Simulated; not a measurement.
# Al2V4O8, a composed functional +U: a self-consistent calculation at fixed positions

Program: an electronic-structure code (development build), plane waves with its own PAW datasets. The cell is a slab in vacuum. It was generated, and needn't be a real material.

## Input

Lengths are in Å, energies in eV and positions fractional. Keys for the starting density, mixing and convergence are left out.

```yaml
crystal:
  lattice:
    - [5.840896, 0.0, 0.0]
    - [2.937771, 5.094655, 0.0]
    - [0.0, 0.0, 17.480092]
  atoms:
    - { symbol: Al, position: [0.016332, 0.018094, 0.01819] }
    - { symbol: Al, position: [0.350382, 0.359296, 0.084459] }
    - { symbol: V, position: [0.846238, 0.869443, 0.184915], spin: 2.0 }
    - { symbol: V, position: [0.34855, 0.858103, 0.188515], spin: 2.0 }
    - { symbol: V, position: [0.683234, 0.691918, 0.050331], spin: 2.0 }
    - { symbol: V, position: [0.857874, 0.351498, 0.184626], spin: 2.0 }
    - { symbol: O, position: [0.526533, 0.523152, 0.12313] }
    - { symbol: O, position: [0.689073, 0.185235, 0.251716] }
    - { symbol: O, position: [0.692539, 0.684872, 0.253432] }
    - { symbol: O, position: [0.181265, 0.687614, 0.253234] }
    - { symbol: O, position: [0.009771, 0.521559, 0.118723] }
    - { symbol: O, position: [0.180386, 0.193021, 0.253781] }
    - { symbol: O, position: [0.517444, 0.028692, 0.119352] }
    - { symbol: O, position: [0.014969, 0.027727, 0.119883] }
kpoints:
  mp_grid: { grid: [4, 4, 1], shift: [0.0, 0.0, 0.0] }
magnetization:
  spin_polarized: true
scf:
  occupations: { method: gaussian, width: 0.0592 }
hamiltonian:
  pseudopotentials: { kind: paw }
  xc: { exchange: slater, correlation: lda }
  hubbard:
    projectors: all-electron-ortho-atomic
    sites: [{ species: V, l: d, u_eff: 5.84 }]
basis:
  ecutwfc: 420
```

## Result

- Free energy: -16891.7296 eV per cell, -1206.5521 eV per atom (its zero depends on the PAW datasets)
- Energy extrapolated to zero smearing: -16891.7200 eV per cell
- Valence electrons: 106
- k-points at the start of the run: 10
- Spin: collinear
- Total spin moment of the cell: about 0.2 μB

Electrons near each atom are the smooth valence density's integral over a sphere (radii in Å: Al 1.40, V 1.40, O 0.95). The spheres may overlap, only waves up to 11 Å⁻¹ are summed, and the values aren't ionic charges. The spin moments are the program's own, from other spheres that don't overlap.

| Atom | Electrons | Spin moment, μB |
|---|---|---|
| Al 1 | 2.27 | 0.00 |
| Al 2 | 3.14 | 0.00 |
| V 3 | 12.64 | 1.49 |
| V 4 | 12.51 | 1.56 |
| V 5 | 12.06 | -2.19 |
| V 6 | 12.76 | 1.48 |
| O 7 | 5.79 | -0.02 |
| O 8 | 5.42 | -0.64 |
| O 9 | 5.56 | -0.13 |
| O 10 | 5.39 | -0.69 |
| O 11 | 5.80 | -0.02 |
| O 12 | 5.41 | -0.66 |
| O 13 | 5.79 | -0.02 |
| O 14 | 5.84 | -0.02 |

Long-wave Fourier components of the smooth valence density, as the integral over the cell of the density times exp(-iG·r), in electrons:

| h k l | d, Å | Re | Im |
|---|---|---|---|
| 0 0 1 | 17.480 | 48.9 | -81.2 |
| 0 0 2 | 8.740 | -33.9 | -57.9 |
| 0 0 3 | 5.827 | -35.9 | 5.49 |
| 0 1 0 | 5.095 | 4.06 | 15.7 |
| 1 1 0 | 5.075 | -3.52 | -16.9 |
| 1 0 0 | 5.060 | 3.47 | 17.7 |
| 0 1 1 | 4.891 | 9.11 | 5.52 |
| 0 1 -1 | 4.891 | -9.14 | 15.8 |
| 1 1 1 | 4.874 | -16.0 | -10.6 |
| 1 1 -1 | 4.874 | 6.33 | -9.85 |
| 1 0 1 | 4.860 | 10.2 | 7.18 |
| 1 0 -1 | 4.860 | -11.2 | 16.7 |
| 0 1 2 | 4.402 | 2.49 | -0.68 |
| 0 1 -2 | 4.402 | -16.1 | 4.33 |

This state isn't known to be the ground state.
